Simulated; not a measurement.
# O3PdSr2, r2SCAN +U with spin-orbit coupling: a self-consistent calculation at fixed positions

Program: an electronic-structure code (development build), plane waves with its own PAW datasets. The cell is strained, with displaced atoms. It was generated, and needn't be a real material.

## Input

Lengths are in Å, energies in eV and positions fractional. Keys for the starting density, mixing and convergence are left out.

```yaml
crystal:
  lattice:
    - [-0.016689, 3.571158, -0.012841]
    - [3.981317, -0.018793, 0.04956]
    - [1.902427, 1.799489, -6.485313]
  atoms:
    - { symbol: O, position: [0.979246, 0.507608, 0.010731] }
    - { symbol: Pd, position: [0.012108, 0.988412, 0.010157] }
    - { symbol: O, position: [0.156751, 0.167772, 0.670324] }
    - { symbol: O, position: [0.831202, 0.807512, 0.315086] }
    - { symbol: Sr, position: [0.367466, 0.37583, 0.265334] }
    - { symbol: Sr, position: [0.653625, 0.622659, 0.696376] }
kpoints:
  mp_grid: { grid: [5, 5, 3], shift: [0.0, 0.0, 0.5] }
magnetization:
  noncollinear: true
  spin_orbit: true
scf:
  occupations: { method: fermi_dirac, width: 0.0184 }
hamiltonian:
  pseudopotentials: { kind: paw_fr }
  xc: r2scan
  hubbard:
    projectors: all-electron-ortho-atomic
    sites: [{ species: Pd, l: d, u_eff: 2.08 }]
basis:
  ecutwfc: 500
```

## Result

- Free energy: -15790.4264 eV per cell, -2631.7377 eV per atom (its zero depends on the PAW datasets)
- Energy extrapolated to zero smearing: -15790.4264 eV per cell
- Valence electrons: 56
- k-points at the start of the run: 38
- Spin: spinor wavefunctions, with every site's spin moment under 0.01 μB

Electrons near each atom are the smooth valence density's integral over a sphere (radii in Å: O 0.95, Pd 1.40, Sr 1.40). The spheres may overlap, only waves up to 11 Å⁻¹ are summed, and the values aren't ionic charges.

| Atom | Electrons |
|---|---|
| O 1 | 5.78 |
| Pd 2 | 17.66 |
| O 3 | 5.61 |
| O 4 | 5.67 |
| Sr 5 | 8.15 |
| Sr 6 | 8.07 |

Eigenvalues of the Hubbard occupation matrices (spin and orbital together):

- Pd 2 4d: 0.49 0.49 0.94 0.94 0.99 0.99 0.99 0.99 0.99 0.99

Long-wave Fourier components of the smooth valence density, as the integral over the cell of the density times exp(-iG·r), in electrons:

| h k l | d, Å | Re | Im |
|---|---|---|---|
| 0 0 1 | 6.502 | 13.3 | -2.06 |
| 0 1 0 | 3.833 | 4.26 | 1.48 |
| 0 1 1 | 3.780 | 8.57 | 0.76 |
| 1 0 1 | 3.450 | 15.9 | -1.37 |
| 1 0 0 | 3.437 | 15.9 | 0.28 |
| 0 0 2 | 3.251 | 1.98 | -4.97 |
| 0 1 -1 | 2.969 | 5.49 | 0.29 |
| 0 1 2 | 2.896 | 6.51 | 0.77 |
| 1 0 2 | 2.766 | 13.7 | -1.99 |
| 1 0 -1 | 2.747 | 13.7 | -0.63 |
| 1 -1 0 | 2.670 | 22.4 | -3.19 |
| 1 1 1 | 2.646 | 22.1 | 0.99 |
| 1 -1 1 | 2.489 | 0.72 | -2.57 |
| 1 1 0 | 2.460 | 0.74 | -0.81 |

This state isn't known to be the ground state.
